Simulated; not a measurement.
# O3Bi2K2, r2SCAN: a self-consistent calculation at fixed positions

Program: an electronic-structure code (development build), plane waves with its own PAW datasets. The cell is a crystal's, with a point defect. It was generated, and needn't be a real material.

## Input

Lengths are in Å, energies in eV and positions fractional. Keys for the starting density, mixing and convergence are left out.

```yaml
crystal:
  lattice:
    - [3.949442, 3.976899, -0.006932]
    - [3.947089, -3.974567, 6.9e-05]
    - [3.451949, 0.00536, -4.92974]
  atoms:
    - { symbol: O, position: [0.515378, 0.890877, 0.737467] }
    - { symbol: O, position: [0.508791, 0.08236, 0.273931] }
    - { symbol: O, position: [0.88695, 0.519966, 0.227649] }
    - { symbol: Bi, position: [0.157176, 0.847782, 0.724747] }
    - { symbol: Bi, position: [0.866761, 0.0901, 0.256179] }
    - { symbol: K, position: [0.553587, 0.331872, 0.805715] }
    - { symbol: K, position: [0.420856, 0.621439, 0.224315] }
kpoints:
  mp_grid: { grid: [4, 4, 4], shift: [0.0, 0.5, 0.0] }
magnetization:
  spin_polarized: false
scf:
  occupations: { method: fermi_dirac, width: 0.0175 }
  lower_state_search: "off"
hamiltonian:
  pseudopotentials: { kind: paw }
  xc: r2scan
basis:
  ecutwfc: 500
```

## Result

- Free energy: -29612.4625 eV per cell, -4230.3518 eV per atom (its zero depends on the PAW datasets)
- Energy extrapolated to zero smearing: -29612.4625 eV per cell
- Valence electrons: 66
- k-points at the start of the run: 32
- Spin: not polarised

Electrons near each atom are the smooth valence density's integral over a sphere (radii in Å: O 0.95, Bi 1.40, K 1.40). The spheres may overlap, only waves up to 11 Å⁻¹ are summed, and the values aren't ionic charges.

| Atom | Electrons |
|---|---|
| O 1 | 5.66 |
| O 2 | 5.73 |
| O 3 | 5.51 |
| Bi 4 | 12.81 |
| Bi 5 | 12.83 |
| K 6 | 7.88 |
| K 7 | 7.89 |

Long-wave Fourier components of the smooth valence density, as its integral over the cell times exp(-iG·r), in electrons:

| h k l | d, Å | Re | Im |
|---|---|---|---|
| 0 1 0 | 5.017 | 11.4 | 3.49 |
| 1 0 0 | 5.015 | -5.53 | 2.32 |
| 0 0 1 | 4.927 | 0.81 | -5.79 |
| 1 0 1 | 4.724 | 12.7 | -3.75 |
| 0 1 1 | 4.717 | -15.2 | 1.45 |
| 1 -1 0 | 3.976 | -10.8 | -2.22 |
| 1 1 1 | 3.929 | 1.27 | 3.50 |
| 1 1 0 | 3.232 | 14.0 | 1.43 |
| 1 -1 1 | 3.097 | 17.8 | -1.51 |
| 1 -1 -1 | 3.091 | -14.8 | 0.61 |
| 1 1 2 | 2.933 | -15.6 | -1.03 |
| 0 1 -1 | 2.925 | 3.63 | -4.84 |
| 1 0 -1 | 2.922 | -12.5 | 5.61 |
| 2 0 1 | 2.796 | 26.5 | -0.68 |

This state isn't known to be the ground state.
